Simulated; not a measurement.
# HCoO2, PBE0: a self-consistent calculation at fixed positions

Program: an electronic-structure code (development build), plane waves with its own PAW datasets. The cell is a crystal's, with a point defect. It was generated, and needn't be a real material.

## Input

Lengths are in Å, energies in eV and positions fractional. Keys for the starting density, mixing and convergence are left out.

```yaml
crystal:
  lattice:
    - [1.34719, 2.297007, -0.004423]
    - [-1.325036, 2.284216, 0.026424]
    - [-0.072006, -1.500465, 5.547085]
  atoms:
    - { symbol: H, position: [0.047093, 0.036849, 0.021012], spin: 0.0 }
    - { symbol: Co, position: [0.538859, 0.519921, 0.510692], spin: 3.0 }
    - { symbol: O, position: [0.073861, 0.11487, 0.341405], spin: 0.0 }
    - { symbol: O, position: [0.766393, 0.963912, 0.685253], spin: 0.0 }
kpoints:
  mp_grid: { grid: [5, 5, 2], shift: [0, 0, 0] }
magnetization:
  spin_polarized: true
scf:
  occupations: { method: fermi_dirac }
hamiltonian:
  pseudopotentials: { kind: paw }
  xc: pbe0
basis:
  ecutwfc: 420
```

## Result

The hybrid ran on the mesh above. Its free energy and density were then corrected to a 8×8×3 mesh, by adding the change that a PBE run showed between the two meshes.

- Free energy: -6269.2604 eV per cell, -1567.3151 eV per atom (its zero depends on the PAW datasets)
- Valence electrons: 30
- k-points at the start of the run: 26
- Spin: collinear, with every site's spin moment under 0.01 μB

Electrons near each atom are the smooth valence density's integral over a sphere (radii in Å: H 0.66, Co 1.39, O 0.95). The spheres may overlap, only waves up to 11 Å⁻¹ are summed, and the values aren't ionic charges.

| Atom | Electrons |
|---|---|
| H 1 | 0.33 |
| Co 2 | 19.76 |
| O 3 | 5.86 |
| O 4 | 5.90 |

Long-wave Fourier components of the smooth valence density, as the integral over the cell of the density times exp(-iG·r), in electrons:

| h k l | d, Å | Re | Im |
|---|---|---|---|
| 0 0 1 | 5.553 | -19.6 | 1.38 |
| 0 0 2 | 2.777 | 7.54 | -0.91 |
| 1 0 0 | 2.291 | -6.42 | 4.44 |
| 0 1 0 | 2.284 | -4.10 | -0.31 |
| 1 1 -1 | 2.266 | -4.34 | 4.94 |
| 1 0 -1 | 2.242 | 13.2 | -0.10 |
| 1 1 0 | 2.214 | 10.7 | -3.60 |
| 0 1 -1 | 2.201 | 10.5 | -0.62 |
| 0 1 1 | 2.034 | 5.02 | -0.27 |
| 1 0 1 | 2.012 | 3.83 | -5.54 |
| 1 1 -2 | 1.999 | 4.61 | -4.55 |
| 1 0 -2 | 1.916 | -13.4 | -2.46 |
| 1 1 1 | 1.896 | -13.2 | 2.83 |
| 0 1 -2 | 1.870 | -13.5 | 0.33 |

This state isn't known to be the ground state. A hybrid can settle in a wrong state on a partly filled d or f shell, so these values are doubtful.
